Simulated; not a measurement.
# In4Sm2As4, PBE: a self-consistent calculation at fixed positions

Program: an electronic-structure code (development build), plane waves with its own PAW datasets. The cell is a known structure type with other elements put in, at an estimated volume. It was generated, and needn't be a real material.

## Input

Lengths are in Å, energies in eV and positions fractional. Keys for the starting density, mixing and convergence are left out.

```yaml
crystal:
  lattice:
    - [2.0991147, 3.63577058, 0.0]
    - [-2.0991147, 3.63577058, 0.0]
    - [0.0, 0.0, 18.00718346]
  atoms:
    - { symbol: In, position: [0.33333, 0.33334, 0.1736] }
    - { symbol: In, position: [0.66667, 0.66666, 0.6736] }
    - { symbol: In, position: [0.33333, 0.33334, 0.3264] }
    - { symbol: In, position: [0.66667, 0.66666, 0.8264] }
    - { symbol: Sm, position: [0.0, 0.0, 0.0], spin: 5.0 }
    - { symbol: Sm, position: [0.0, 0.0, 0.5], spin: 5.0 }
    - { symbol: As, position: [0.33333, 0.33334, 0.60916] }
    - { symbol: As, position: [0.66667, 0.66666, 0.10916] }
    - { symbol: As, position: [0.33333, 0.33334, 0.89084] }
    - { symbol: As, position: [0.66667, 0.66666, 0.39084] }
kpoints:
  mp_grid: { grid: [5, 5, 1], shift: [0.0, 0.0, 0.5] }
magnetization:
  spin_polarized: true
scf:
  occupations: { method: fermi_dirac }
hamiltonian:
  pseudopotentials: { kind: paw }
  xc: pbe
basis:
  ecutwfc: 420
```

## Result

- Free energy: -58311.0837 eV per cell, -5831.1084 eV per atom (its zero depends on the PAW datasets)
- Energy extrapolated to zero smearing: -58310.8292 eV per cell
- Valence electrons: 144
- k-points at the start of the run: 5
- Spin: collinear
- Total spin moment of the cell: about 12.0 μB

Electrons near each atom are the smooth valence density's integral over a sphere (radii in Å: In 1.40, Sm 1.40, As 1.40). The spheres may overlap, only waves up to 11 Å⁻¹ are summed, and the values aren't ionic charges. The spin moments are the program's own, from other spheres that don't overlap.

| Atom | Electrons | Spin moment, μB |
|---|---|---|
| In 1 | 11.50 | 0.00 |
| In 2 | 11.50 | 0.00 |
| In 3 | 11.50 | 0.00 |
| In 4 | 11.50 | 0.00 |
| Sm 5 | 13.76 | 5.75 |
| Sm 6 | 13.76 | 5.75 |
| As 7 | 14.17 | -0.02 |
| As 8 | 14.17 | -0.02 |
| As 9 | 14.17 | -0.02 |
| As 10 | 14.17 | -0.02 |

Long-wave Fourier components of the smooth valence density, as its integral over the cell times exp(-iG·r), in electrons:

| h k l | d, Å | Re | Im |
|---|---|---|---|
| 0 0 2 | 9.004 | 12.9 | 0.00 |
| 0 0 4 | 4.502 | -35.5 | 0.00 |
| 1 0 0 | 3.636 | -19.7 | 0.00 |
| 0 1 0 | 3.636 | -19.7 | 0.00 |
| 1 1 0 | 3.636 | -19.7 | 0.00 |
| 1 0 1 | 3.564 | -1.94 | 0.00 |
| 1 0 -1 | 3.564 | 1.94 | 0.00 |
| 0 1 1 | 3.564 | -1.94 | 0.00 |
| 0 1 -1 | 3.564 | 1.94 | 0.00 |
| 1 1 1 | 3.564 | 1.94 | 0.00 |
| 1 1 -1 | 3.564 | -1.94 | 0.00 |
| 1 0 2 | 3.371 | 24.7 | 0.00 |
| 1 0 -2 | 3.371 | 24.7 | 0.00 |
| 0 1 2 | 3.371 | 24.7 | 0.00 |

This state isn't known to be the ground state. An open f shell has many self-consistent states, and a run often ends in a higher one.
